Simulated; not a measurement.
# O9P3KRh, a composed functional: a self-consistent calculation at fixed positions

Program: an electronic-structure code (development build), plane waves with its own PAW datasets. The cell is a crystal's, with a point defect. It was generated, and needn't be a real material.

## Input

Lengths are in Å, energies in eV and positions fractional. Keys for the starting density, mixing and convergence are left out.

```yaml
crystal:
  lattice:
    - [5.159512, 2.968148, 2.133542]
    - [-5.119442, 2.884467, 2.151437]
    - [-0.052435, -5.901032, 2.203172]
  atoms:
    - { symbol: O, position: [0.636945, 0.894433, 0.937663] }
    - { symbol: O, position: [0.95167, 0.649923, 0.900318] }
    - { symbol: O, position: [0.90589, 0.942029, 0.639734] }
    - { symbol: P, position: [0.498416, 0.048781, 0.905358] }
    - { symbol: P, position: [0.892013, 0.464746, 0.027705] }
    - { symbol: P, position: [0.036576, 0.897718, 0.489663] }
    - { symbol: O, position: [0.279256, 0.885499, 0.649675] }
    - { symbol: O, position: [0.618474, 0.285163, 0.877316] }
    - { symbol: O, position: [0.856858, 0.626557, 0.256483] }
    - { symbol: K, position: [0.483894, 0.496356, 0.498837] }
    - { symbol: O, position: [0.36251, 0.090639, 0.065535] }
    - { symbol: O, position: [0.075537, 0.37485, 0.106519] }
    - { symbol: O, position: [0.082316, 0.08664, 0.387865] }
    - { symbol: Rh, position: [0.010283, 0.031134, 0.013021] }
kpoints:
  mp_grid: { grid: [4, 4, 4], shift: [0.0, 0.0, 0.5] }
magnetization:
  spin_polarized: false
scf:
  occupations: { method: fermi_dirac, width: 0.0364 }
  lower_state_search: "off"
hamiltonian:
  pseudopotentials: { kind: paw }
  xc: { exchange: { slater: 0.55, b88: 0.45 }, correlation: vwn5 }
total_charge: -2
basis:
  ecutwfc: 420
```

## Result

- Free energy: -15201.7038 eV per cell, -1085.8360 eV per atom (its zero depends on the PAW datasets)
- Energy extrapolated to zero smearing: -15201.6823 eV per cell
- Valence electrons: 97
- k-points at the start of the run: 32
- Spin: not polarised

Electrons near each atom are the smooth valence density's integral over a sphere (radii in Å: O 0.95, P 1.39, K 1.40, Rh 1.40). The spheres may overlap, only waves up to 11 Å⁻¹ are summed, and the values aren't ionic charges.

| Atom | Electrons |
|---|---|
| O 1 | 5.95 |
| O 2 | 5.83 |
| O 3 | 6.01 |
| P 4 | 10.61 |
| P 5 | 10.07 |
| P 6 | 10.20 |
| O 7 | 6.24 |
| O 8 | 6.29 |
| O 9 | 6.10 |
| K 10 | 7.94 |
| O 11 | 5.94 |
| O 12 | 6.06 |
| O 13 | 5.95 |
| Rh 14 | 17.02 |

Long-wave Fourier components of the smooth valence density, as its integral over the cell times exp(-iG·r), in electrons:

| h k l | d, Å | Re | Im |
|---|---|---|---|
| 0 0 1 | 5.263 | 21.8 | 2.88 |
| 1 0 0 | 5.226 | 20.6 | 1.75 |
| 0 1 0 | 5.216 | 20.5 | -0.50 |
| 1 0 -1 | 5.143 | 14.1 | 17.4 |
| 1 -1 0 | 5.139 | 17.5 | -14.4 |
| 0 1 -1 | 5.071 | 16.5 | -18.4 |
| 1 -1 -1 | 3.700 | -10.6 | 6.04 |
| 1 -1 1 | 3.654 | -6.92 | -7.30 |
| 1 1 -1 | 3.625 | -7.62 | -8.68 |
| 0 1 1 | 3.060 | 2.96 | -0.80 |
| 1 0 1 | 3.049 | 4.84 | -1.96 |
| 1 1 0 | 3.031 | 4.02 | -3.47 |
| 1 0 -2 | 2.999 | 13.9 | 1.74 |
| 2 -1 0 | 2.986 | 14.7 | 1.93 |

This state isn't known to be the ground state.
